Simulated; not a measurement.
# Mn2V2As2, PBE: a self-consistent calculation at fixed positions

Program: an electronic-structure code (development build), plane waves with its own PAW datasets. The cell is strained, with displaced atoms. It was generated, and needn't be a real material.

## Input

Lengths are in Å, energies in eV and positions fractional. Keys for the starting density, mixing and convergence are left out.

```yaml
crystal:
  lattice:
    - [3.683722, -0.033096, -0.0271]
    - [-0.033096, 3.709856, -0.059584]
    - [-0.047204, -0.103784, 6.285415]
  atoms:
    - { symbol: Mn, position: [0.961357, 0.53122, 0.358557] }
    - { symbol: Mn, position: [0.550995, 0.005975, 0.653738] }
    - { symbol: V, position: [0.976508, 0.962966, 0.989125] }
    - { symbol: V, position: [0.470344, 0.486407, 0.003317] }
    - { symbol: As, position: [0.011458, 0.485045, 0.733343] }
    - { symbol: As, position: [0.539767, 0.000874, 0.312863] }
kpoints:
  mp_grid: { grid: [5, 5, 3], shift: [0.5, 0.5, 0.0] }
magnetization:
  spin_polarized: false
scf:
  occupations: { method: cold, width: 0.0163 }
  lower_state_search: "off"
hamiltonian:
  pseudopotentials: { kind: paw }
  xc: pbe
basis:
  ecutwfc: 420
```

## Result

- Free energy: -23334.5347 eV per cell, -3889.0891 eV per atom (its zero depends on the PAW datasets)
- Energy extrapolated to zero smearing: -23334.5348 eV per cell
- Valence electrons: 86
- k-points at the start of the run: 38
- Spin: not polarised

Electrons near each atom are the smooth valence density's integral over a sphere (radii in Å: Mn 1.40, V 1.40, As 1.40). The spheres may overlap, only waves up to 11 Å⁻¹ are summed, and the values aren't ionic charges.

| Atom | Electrons |
|---|---|
| Mn 1 | 14.62 |
| Mn 2 | 14.81 |
| V 3 | 12.52 |
| V 4 | 12.47 |
| As 5 | 14.62 |
| As 6 | 14.58 |

Long-wave Fourier components of the smooth valence density, as its integral over the cell times exp(-iG·r), in electrons:

| h k l | d, Å | Re | Im |
|---|---|---|---|
| 0 0 1 | 6.282 | 0.16 | 2.16 |
| 0 1 0 | 3.708 | 0.05 | 2.14 |
| 1 0 0 | 3.683 | 0.64 | 8.15 |
| 0 1 -1 | 3.240 | -5.46 | 2.40 |
| 1 0 -1 | 3.199 | -0.15 | -8.74 |
| 1 0 1 | 3.156 | 4.29 | -1.04 |
| 0 1 1 | 3.148 | 0.14 | -1.71 |
| 0 0 2 | 3.141 | -6.16 | 6.54 |
| 1 -1 0 | 2.637 | -20.8 | 2.46 |
| 1 1 0 | 2.590 | -22.0 | 9.78 |
| 1 -1 1 | 2.442 | 23.6 | -1.04 |
| 0 1 -2 | 2.437 | 3.21 | 9.43 |
| 1 1 -1 | 2.423 | 28.5 | 2.66 |
| 1 -1 -1 | 2.421 | 32.4 | 1.35 |

This state isn't known to be the ground state.
